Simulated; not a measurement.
# Rb2Cu2Se8Gd4, a composed functional: a self-consistent calculation at fixed positions

Program: an electronic-structure code (development build), plane waves with its own PAW datasets. The cell matches entry 1521186 of the Crystallography Open Database, at 0.960 times its volume per atom.

## Input

Lengths are in Å, energies in eV and positions fractional. Keys for the starting density, mixing and convergence are left out.

```yaml
crystal:
  lattice:
    - [2.05040342, 7.01767932, 0.0]
    - [2.05040342, -7.01767932, 0.0]
    - [0.0, 0.0, -14.21490705]
  atoms:
    - { symbol: Rb, position: [0.10992, 0.89008, 0.75] }
    - { symbol: Rb, position: [0.89008, 0.10992, 0.25] }
    - { symbol: Cu, position: [0.83736, 0.16264, 0.75] }
    - { symbol: Cu, position: [0.16264, 0.83736, 0.25] }
    - { symbol: Se, position: [0.0, 0.0, 0.0] }
    - { symbol: Se, position: [0.0, 0.0, 0.5] }
    - { symbol: Gd, position: [0.36565, 0.63435, 0.93689] }
    - { symbol: Gd, position: [0.63435, 0.36565, 0.43689] }
    - { symbol: Gd, position: [0.63435, 0.36565, 0.06311] }
    - { symbol: Gd, position: [0.36565, 0.63435, 0.56311] }
    - { symbol: Se, position: [0.43027, 0.56973, 0.75] }
    - { symbol: Se, position: [0.56973, 0.43027, 0.25] }
    - { symbol: Se, position: [0.26354, 0.73646, 0.38928] }
    - { symbol: Se, position: [0.73646, 0.26354, 0.88928] }
    - { symbol: Se, position: [0.73646, 0.26354, 0.61072] }
    - { symbol: Se, position: [0.26354, 0.73646, 0.11072] }
kpoints:
  mp_grid: { grid: [5, 5, 2], shift: [0.5, 0.5, 0.0] }
magnetization:
  spin_polarized: false
scf:
  occupations: { method: fermi_dirac }
  lower_state_search: standard
hamiltonian:
  pseudopotentials: { kind: paw }
  xc: { exchange: r2scan, correlation: pbe }
basis:
  ecutwfc: 500
```

## Result

- Free energy: -101013.4569 eV per cell, -6313.3411 eV per atom (its zero depends on the PAW datasets)
- Energy extrapolated to zero smearing: -101013.1682 eV per cell
- Valence electrons: 256
- k-points at the start of the run: 18
- Spin: not polarised

Electrons near each atom are the smooth valence density's integral over a sphere (radii in Å: Rb 1.40, Cu 1.40, Se 1.40, Gd 1.40). The spheres may overlap, only waves up to 11 Å⁻¹ are summed, and the values aren't ionic charges.

| Atom | Electrons |
|---|---|
| Rb 1 | 7.49 |
| Rb 2 | 7.49 |
| Cu 3 | 18.60 |
| Cu 4 | 18.60 |
| Se 5 | 15.17 |
| Se 6 | 15.17 |
| Gd 7 | 15.77 |
| Gd 8 | 15.77 |
| Gd 9 | 15.77 |
| Gd 10 | 15.77 |
| Se 11 | 15.24 |
| Se 12 | 15.24 |
| Se 13 | 15.24 |
| Se 14 | 15.24 |
| Se 15 | 15.24 |
| Se 16 | 15.24 |

Long-wave Fourier components of the smooth valence density, as its integral over the cell times exp(-iG·r), in electrons:

| h k l | d, Å | Re | Im |
|---|---|---|---|
| 0 0 2 | 7.107 | 4.23 | 0.00 |
| 1 -1 0 | 7.018 | -30.8 | 0.00 |
| 1 -1 1 | 6.293 | -56.9 | 0.00 |
| 1 -1 -1 | 6.293 | 56.9 | 0.00 |
| 1 -1 2 | 4.994 | 8.61 | 0.00 |
| 1 -1 -2 | 4.994 | 8.61 | 0.00 |
| 0 1 0 | 3.936 | -10.1 | 0.00 |
| 1 0 0 | 3.936 | -10.1 | 0.00 |
| 1 -1 3 | 3.927 | -1.97 | 0.00 |
| 1 -1 -3 | 3.927 | 1.97 | 0.00 |
| 0 1 1 | 3.793 | 27.2 | 0.00 |
| 0 1 -1 | 3.793 | -27.2 | 0.00 |
| 1 0 1 | 3.793 | -27.2 | 0.00 |
| 1 0 -1 | 3.793 | 27.2 | 0.00 |

This state isn't known to be the ground state.
